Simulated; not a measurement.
# Pb4Mg4Ba2, PBE: a self-consistent calculation at fixed positions

Program: an electronic-structure code (development build), plane waves with its own PAW datasets. The cell is disordered. It was generated, and needn't be a real material.

## Input

Lengths are in Å, energies in eV and positions fractional. Keys for the starting density, mixing and convergence are left out.

```yaml
crystal:
  lattice:
    - [8.071673, 2.232267, -0.683098]
    - [0.333239, 5.972866, -0.367232]
    - [0.960829, 1.414739, 7.107681]
  atoms:
    - { symbol: Pb, position: [0.195294, 0.005805, 0.140516] }
    - { symbol: Pb, position: [0.552348, 0.789555, 0.967753] }
    - { symbol: Mg, position: [0.326296, 0.430383, 0.082712] }
    - { symbol: Mg, position: [0.907279, 0.320603, 0.588466] }
    - { symbol: Mg, position: [0.842263, 0.276112, 0.012129] }
    - { symbol: Mg, position: [0.608632, 0.4473, 0.321939] }
    - { symbol: Ba, position: [0.456621, 0.983895, 0.501353] }
    - { symbol: Ba, position: [0.973051, 0.751205, 0.833235] }
    - { symbol: Pb, position: [0.543204, 0.401851, 0.735082] }
    - { symbol: Pb, position: [0.235544, 0.59283, 0.454249] }
kpoints:
  mp_grid: { grid: [3, 3, 3], shift: [0.5, 0.5, 0.5] }
magnetization:
  spin_polarized: false
scf:
  occupations: { method: fermi_dirac }
  lower_state_search: "off"
hamiltonian:
  pseudopotentials: { kind: paw }
  xc: pbe
basis:
  ecutwfc: 420
```

## Result

- Free energy: -67219.7188 eV per cell, -6721.9719 eV per atom (its zero depends on the PAW datasets)
- Energy extrapolated to zero smearing: -67219.6132 eV per cell
- Valence electrons: 116
- k-points at the start of the run: 14
- Spin: not polarised

Electrons near each atom are the smooth valence density's integral over a sphere (radii in Å: Pb 1.40, Mg 1.40, Ba 1.40). The spheres may overlap, only waves up to 11 Å⁻¹ are summed, and the values aren't ionic charges.

| Atom | Electrons |
|---|---|
| Pb 1 | 12.07 |
| Pb 2 | 12.09 |
| Mg 3 | 8.86 |
| Mg 4 | 8.78 |
| Mg 5 | 8.86 |
| Mg 6 | 8.93 |
| Ba 7 | 7.40 |
| Ba 8 | 7.38 |
| Pb 9 | 12.11 |
| Pb 10 | 12.11 |

Long-wave Fourier components of the smooth valence density, as its integral over the cell times exp(-iG·r), in electrons:

| h k l | d, Å | Re | Im |
|---|---|---|---|
| 1 0 0 | 7.939 | -17.2 | -7.34 |
| 0 0 1 | 7.226 | 8.28 | 0.01 |
| 0 1 0 | 5.634 | -19.1 | -5.11 |
| 1 0 1 | 5.502 | -17.1 | 5.00 |
| 1 1 0 | 5.477 | 22.0 | -11.1 |
| 1 0 -1 | 5.199 | 16.5 | 2.77 |
| 1 1 1 | 4.723 | -8.76 | -12.5 |
| 0 1 1 | 4.715 | 10.5 | -1.06 |
| 0 1 -1 | 4.213 | 11.2 | 7.09 |
| 1 1 -1 | 4.078 | 3.31 | -5.41 |
| 1 -1 0 | 4.035 | -3.34 | 0.10 |
| 2 0 0 | 3.969 | 5.19 | -1.01 |
| 2 1 0 | 3.866 | 17.1 | 2.27 |
| 2 1 1 | 3.618 | -0.54 | 2.02 |

This state isn't known to be the ground state.
